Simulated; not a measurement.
# Sc10Pb6, PBE: a self-consistent calculation at fixed positions

Program: an electronic-structure code (development build), plane waves with its own PAW datasets. The cell is strained, with displaced atoms. It was generated, and needn't be a real material.

## Input

Lengths are in Å, energies in eV and positions fractional. Keys for the starting density, mixing and convergence are left out.

```yaml
crystal:
  lattice:
    - [8.606178, 0.00206, 0.006699]
    - [-4.301305, 7.430606, 0.002948]
    - [0.004872, 0.005289, 6.276956]
  atoms:
    - { symbol: Sc, position: [0.389667, 0.696646, 0.961227] }
    - { symbol: Sc, position: [0.665662, 0.318679, 0.467581] }
    - { symbol: Sc, position: [0.68655, 0.337683, 0.035574] }
    - { symbol: Sc, position: [0.364665, 0.666236, 0.494969] }
    - { symbol: Pb, position: [0.563008, 0.994396, 0.240425] }
    - { symbol: Pb, position: [0.63551, 0.632606, 0.709515] }
    - { symbol: Pb, position: [0.970881, 0.606443, 0.25689] }
    - { symbol: Pb, position: [0.354325, 0.984898, 0.748058] }
    - { symbol: Pb, position: [0.406031, 0.378472, 0.263872] }
    - { symbol: Pb, position: [0.999139, 0.381296, 0.724307] }
    - { symbol: Sc, position: [0.248399, 0.054091, 0.215036] }
    - { symbol: Sc, position: [0.291407, 0.246342, 0.71415] }
    - { symbol: Sc, position: [0.0149, 0.229756, 0.262935] }
    - { symbol: Sc, position: [0.754595, 0.992292, 0.734463] }
    - { symbol: Sc, position: [0.741549, 0.772318, 0.279728] }
    - { symbol: Sc, position: [0.963483, 0.732129, 0.741481] }
kpoints:
  mp_grid: { grid: [3, 3, 3], shift: [0.0, 0.5, 0.5] }
magnetization:
  spin_polarized: false
scf:
  occupations: { method: fermi_dirac, width: 0.0953 }
  lower_state_search: "off"
hamiltonian:
  pseudopotentials: { kind: paw }
  xc: pbe
basis:
  ecutwfc: 420
```

## Result

- Free energy: -92799.1028 eV per cell, -5799.9439 eV per atom (its zero depends on the PAW datasets)
- Energy extrapolated to zero smearing: -92798.8948 eV per cell
- Valence electrons: 194
- k-points at the start of the run: 14
- Spin: not polarised

Electrons near each atom are the smooth valence density's integral over a sphere (radii in Å: Sc 1.40, Pb 1.40). The spheres may overlap, only waves up to 11 Å⁻¹ are summed, and the values aren't ionic charges.

| Atom | Electrons |
|---|---|
| Sc 1 | 9.53 |
| Sc 2 | 9.66 |
| Sc 3 | 9.60 |
| Sc 4 | 9.56 |
| Pb 5 | 12.33 |
| Pb 6 | 12.47 |
| Pb 7 | 12.22 |
| Pb 8 | 12.29 |
| Pb 9 | 12.46 |
| Pb 10 | 12.18 |
| Sc 11 | 9.63 |
| Sc 12 | 9.51 |
| Sc 13 | 9.35 |
| Sc 14 | 9.44 |
| Sc 15 | 9.46 |
| Sc 16 | 9.53 |

Long-wave Fourier components of the smooth valence density, as its integral over the cell times exp(-iG·r), in electrons:

| h k l | d, Å | Re | Im |
|---|---|---|---|
| 1 0 0 | 7.449 | -19.1 | 5.23 |
| 1 -1 0 | 7.446 | -3.89 | -5.29 |
| 0 1 0 | 7.432 | -8.03 | -0.91 |
| 0 0 1 | 6.277 | -10.3 | -2.37 |
| 1 0 1 | 4.805 | 1.58 | 1.80 |
| 1 -1 1 | 4.800 | -10.7 | -3.39 |
| 0 1 1 | 4.799 | -4.34 | 0.52 |
| 1 -1 -1 | 4.798 | -0.97 | -2.73 |
| 1 0 -1 | 4.795 | -2.44 | -6.09 |
| 0 1 -1 | 4.791 | 16.2 | 0.24 |
| 2 -1 0 | 4.303 | -9.21 | -6.43 |
| 1 1 0 | 4.295 | -20.3 | -11.0 |
| 1 -2 0 | 4.293 | -0.22 | -0.23 |
| 2 0 0 | 3.725 | 1.08 | 13.1 |

This state isn't known to be the ground state.
